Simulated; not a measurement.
# SrSn3, r2SCAN: a self-consistent calculation at fixed positions

Program: an electronic-structure code (development build), plane waves with its own PAW datasets. The cell is a known structure type with other elements put in, at an estimated volume. It was generated, and needn't be a real material.

## Input

Lengths are in Å, energies in eV and positions fractional. Keys for the starting density, mixing and convergence are left out.

```yaml
crystal:
  lattice:
    - [4.892168, 0.0, 0.0]
    - [0.0, 4.892168, 0.0]
    - [0.0, 0.0, 4.892168]
  atoms:
    - { symbol: Sr, position: [0.0, 0.0, 0.0] }
    - { symbol: Sn, position: [0.0, 0.5, 0.5] }
    - { symbol: Sn, position: [0.5, 0.0, 0.5] }
    - { symbol: Sn, position: [0.5, 0.5, 0.0] }
kpoints:
  mp_grid: { grid: [4, 4, 4], shift: [0.0, 0.0, 0.0] }
magnetization:
  spin_polarized: false
scf:
  occupations: { method: gaussian, width: 0.0292 }
  lower_state_search: "off"
hamiltonian:
  pseudopotentials: { kind: paw }
  xc: r2scan
basis:
  ecutwfc: 500
```

## Result

- Free energy: -21672.2995 eV per cell, -5418.0749 eV per atom (its zero depends on the PAW datasets)
- Energy extrapolated to zero smearing: -21672.2967 eV per cell
- Valence electrons: 52
- k-points at the start of the run: 10
- Spin: not polarised

Electrons near each atom are the smooth valence density's integral over a sphere (radii in Å: Sr 1.40, Sn 1.40). The spheres may overlap, only waves up to 11 Å⁻¹ are summed, and the values aren't ionic charges.

| Atom | Electrons |
|---|---|
| Sr 1 | 8.08 |
| Sn 2 | 12.13 |
| Sn 3 | 12.13 |
| Sn 4 | 12.13 |

Long-wave Fourier components of the smooth valence density, as the integral over the cell of the density times exp(-iG·r), in electrons:

| h k l | d, Å | Re | Im |
|---|---|---|---|
| 0 0 1 | 4.892 | -4.02 | 0.00 |
| 0 1 0 | 4.892 | -4.02 | 0.00 |
| 1 0 0 | 4.892 | -4.02 | 0.00 |
| 0 1 1 | 3.459 | -3.80 | 0.00 |
| 0 1 -1 | 3.459 | -3.80 | 0.00 |
| 1 0 1 | 3.459 | -3.80 | 0.00 |
| 1 0 -1 | 3.459 | -3.80 | 0.00 |
| 1 1 0 | 3.459 | -3.80 | 0.00 |
| 1 -1 0 | 3.459 | -3.80 | 0.00 |
| 1 1 1 | 2.825 | 27.3 | 0.00 |
| 1 1 -1 | 2.825 | 27.3 | 0.00 |
| 1 -1 1 | 2.825 | 27.3 | 0.00 |
| 1 -1 -1 | 2.825 | 27.3 | 0.00 |
| 0 0 2 | 2.446 | 23.4 | 0.00 |

This state isn't known to be the ground state.
